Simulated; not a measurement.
# InNd3S, PBE: a self-consistent calculation at fixed positions

Program: an electronic-structure code (development build), plane waves with its own PAW datasets. The cell is a known structure type with other elements put in, then strained and with its atoms displaced. It was generated, and needn't be a real material.

## Input

Lengths are in Å, energies in eV and positions fractional. Keys for the starting density, mixing and convergence are left out.

```yaml
crystal:
  lattice:
    - [5.289392, 0.002039, 0.063956]
    - [0.002039, 5.212104, 0.017103]
    - [0.063956, 0.017103, 5.361753]
  atoms:
    - { symbol: In, position: [0.99712, 0.999189, 0.014885] }
    - { symbol: Nd, position: [0.534689, 0.49797, 0.960238] }
    - { symbol: Nd, position: [0.972777, 0.477468, 0.532509] }
    - { symbol: Nd, position: [0.479709, 0.998702, 0.476133] }
    - { symbol: S, position: [0.522709, 0.48467, 0.504971] }
kpoints:
  mp_grid: { grid: [4, 4, 4], shift: [0.0, 0.0, 0.5] }
magnetization:
  spin_polarized: true
scf:
  occupations: { method: fermi_dirac }
hamiltonian:
  pseudopotentials: { kind: paw }
  xc: pbe
basis:
  ecutwfc: 420
```

## Result

- Free energy: -28496.4018 eV per cell, -5699.2804 eV per atom (its zero depends on the PAW datasets)
- Energy extrapolated to zero smearing: -28496.2004 eV per cell
- Valence electrons: 61
- k-points at the start of the run: 32
- Spin: collinear
- Total spin moment of the cell: about 11.1 μB

Electrons near each atom are the smooth valence density's integral over a sphere (radii in Å: In 1.40, Nd 1.40, S 1.32). The spheres may overlap, only waves up to 11 Å⁻¹ are summed, and the values aren't ionic charges. The spin moments are the program's own, from other spheres that don't overlap.

| Atom | Electrons | Spin moment, μB |
|---|---|---|
| In 1 | 11.38 | -0.07 |
| Nd 2 | 11.68 | 3.23 |
| Nd 3 | 11.72 | 3.20 |
| Nd 4 | 11.65 | 3.28 |
| S 5 | 5.89 | -0.03 |

Long-wave Fourier components of the smooth valence density, as its integral over the cell times exp(-iG·r), in electrons:

| h k l | d, Å | Re | Im |
|---|---|---|---|
| 0 0 1 | 5.361 | -4.59 | 2.39 |
| 1 0 0 | 5.288 | -4.27 | 3.65 |
| 0 1 0 | 5.212 | -4.32 | -1.94 |
| 1 0 1 | 3.811 | 3.94 | 0.89 |
| 0 1 1 | 3.749 | 4.66 | -4.58 |
| 0 1 -1 | 3.725 | 4.05 | 7.30 |
| 1 0 -1 | 3.720 | 5.69 | 1.11 |
| 1 1 0 | 3.713 | 4.58 | -5.31 |
| 1 -1 0 | 3.711 | 4.01 | -3.90 |
| 1 1 1 | 3.084 | 25.0 | 2.72 |
| 1 -1 1 | 3.069 | 24.9 | 0.98 |
| 1 -1 -1 | 3.034 | 23.9 | -0.36 |
| 1 1 -1 | 3.022 | 23.1 | 1.17 |
| 0 0 2 | 2.680 | 24.3 | 0.67 |

This state isn't known to be the ground state. An open f shell has many self-consistent states, and a run often ends in a higher one.
